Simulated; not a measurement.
# Na4ZnBi2, PBE: a self-consistent calculation at fixed positions

Program: an electronic-structure code (development build), plane waves with its own PAW datasets. The cell is a known structure type with other elements put in, at an estimated volume. It was generated, and needn't be a real material.

## Input

Lengths are in Å, energies in eV and positions fractional. Keys for the starting density, mixing and convergence are left out.

```yaml
crystal:
  lattice:
    - [5.195724, 0.0, 0.0]
    - [-2.597862, 4.499634, 0.0]
    - [0.0, -2.999752, 8.800288]
  atoms:
    - { symbol: Na, position: [0.2075, 0.415, 0.6225] }
    - { symbol: Na, position: [0.7925, 0.585, 0.3775] }
    - { symbol: Zn, position: [0.0, 0.0, 0.0] }
    - { symbol: Bi, position: [0.0933, 0.1866, 0.2799] }
    - { symbol: Bi, position: [0.9067, 0.8134, 0.7201] }
    - { symbol: Na, position: [0.4019, 0.8038, 0.2057] }
    - { symbol: Na, position: [0.5981, 0.1962, 0.7943] }
kpoints:
  mp_grid: { grid: [4, 4, 2], shift: [0.0, 0.0, 0.0] }
magnetization:
  spin_polarized: false
scf:
  occupations: { method: fermi_dirac, width: 0.0828 }
  lower_state_search: "off"
hamiltonian:
  pseudopotentials: { kind: paw }
  xc: pbe
basis:
  ecutwfc: 420
```

## Result

- Free energy: -34059.1838 eV per cell, -4865.5977 eV per atom (its zero depends on the PAW datasets)
- Energy extrapolated to zero smearing: -34059.1800 eV per cell
- Valence electrons: 78
- k-points at the start of the run: 14
- Spin: not polarised

Electrons near each atom are the smooth valence density's integral over a sphere (radii in Å: Na 1.40, Zn 1.40, Bi 1.40). The spheres may overlap, only waves up to 11 Å⁻¹ are summed, and the values aren't ionic charges.

| Atom | Electrons |
|---|---|
| Na 1 | 8.32 |
| Na 2 | 8.32 |
| Zn 3 | 11.32 |
| Bi 4 | 13.09 |
| Bi 5 | 13.09 |
| Na 6 | 8.29 |
| Na 7 | 8.29 |

Long-wave Fourier components of the smooth valence density, as its integral over the cell times exp(-iG·r), in electrons:

| h k l | d, Å | Re | Im |
|---|---|---|---|
| 0 0 1 | 8.800 | -1.37 | 0.00 |
| 0 1 -1 | 4.436 | 20.0 | 0.00 |
| 1 0 0 | 4.436 | 20.0 | 0.00 |
| 1 -1 0 | 4.436 | 20.0 | 0.00 |
| 0 0 2 | 4.400 | -23.1 | 0.00 |
| 1 0 -1 | 4.259 | 10.3 | 0.00 |
| 1 -1 1 | 4.259 | 10.3 | 0.00 |
| 0 1 0 | 4.259 | 10.3 | 0.00 |
| 1 0 1 | 3.718 | -8.53 | 0.00 |
| 1 -1 -1 | 3.718 | -8.53 | 0.00 |
| 0 1 -2 | 3.718 | -8.53 | 0.00 |
| 1 0 -2 | 3.425 | 18.8 | 0.00 |
| 1 -1 2 | 3.425 | 18.8 | 0.00 |
| 0 1 1 | 3.425 | 18.8 | 0.00 |

This state isn't known to be the ground state.
